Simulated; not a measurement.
# Ti2As2, PBEsol +U: a self-consistent calculation at fixed positions

Program: an electronic-structure code (development build), plane waves with its own PAW datasets. The cell is a known structure type with other elements put in, at an estimated volume. It was generated, and needn't be a real material.

## Input

Lengths are in Å, energies in eV and positions fractional. Keys for the starting density, mixing and convergence are left out.

```yaml
crystal:
  lattice:
    - [5.18269522, 2.59134761, 2.59134761]
    - [2.59134761, 5.18269522, 2.59134761]
    - [2.59134761, 2.59134761, 5.18269522]
  symmetry: { detect: false, time_reversal: true }
  atoms:
    - { symbol: Ti, position: [0.0, 0.0, 0.0], spin: 1.0 }
    - { symbol: Ti, position: [0.5, 0.5, 0.5], spin: 1.0 }
    - { symbol: As, position: [0.25, 0.25, 0.25] }
    - { symbol: As, position: [0.75, 0.75, 0.75] }
kpoints:
  mp_grid: { grid: [6, 6, 6], shift: [0.5, 0.5, 0.5] }
magnetization:
  spin_polarized: true
scf:
  occupations: { method: gaussian, width: 0.0258 }
hamiltonian:
  pseudopotentials: { kind: paw }
  xc: pbesol
  hubbard:
    projectors: all-electron-ortho-atomic
    sites: [{ species: Ti, l: d, u_eff: 5.48 }]
basis:
  ecutwfc: 420
```

## Result

- Free energy: -14568.1914 eV per cell, -3642.0478 eV per atom (its zero depends on the PAW datasets)
- Energy extrapolated to zero smearing: -14568.1914 eV per cell
- Valence electrons: 54
- k-points at the start of the run: 108
- Spin: collinear
- Total spin moment of the cell: about 0.0 μB

Electrons near each atom are the smooth valence density's integral over a sphere (radii in Å: Ti 1.40, As 1.40). The spheres may overlap, only waves up to 11 Å⁻¹ are summed, and the values aren't ionic charges. The spin moments are the program's own, from other spheres that don't overlap.

| Atom | Electrons | Spin moment, μB |
|---|---|---|
| Ti 1 | 10.91 | 0.96 |
| Ti 2 | 10.91 | -1.01 |
| As 3 | 14.49 | 0.01 |
| As 4 | 14.49 | 0.01 |

Long-wave Fourier components of the smooth valence density, as the integral over the cell of the density times exp(-iG·r), in electrons:

| h k l | d, Å | Re | Im |
|---|---|---|---|
| 0 1 0 | 3.125 | 0.06 | 0.00 |
| 1 0 0 | 3.125 | 0.06 | 0.00 |
| 0 0 1 | 3.125 | 0.06 | 0.00 |
| 0 1 1 | 2.992 | -5.83 | 0.00 |
| 1 0 1 | 2.992 | -5.83 | 0.00 |
| 1 1 0 | 2.992 | -5.76 | 0.00 |
| 2 2 2 | 2.992 | -5.86 | 0.00 |
| 1 2 1 | 2.591 | 31.0 | 0.00 |
| 1 1 2 | 2.591 | 30.9 | 0.00 |
| 2 1 1 | 2.591 | 31.0 | 0.00 |
| 1 2 2 | 2.378 | -0.02 | 0.00 |
| 2 1 2 | 2.378 | -0.02 | 0.00 |
| 2 2 1 | 2.378 | -0.18 | 0.00 |
| 3 2 2 | 1.995 | -0.17 | 0.00 |

This state isn't known to be the ground state.
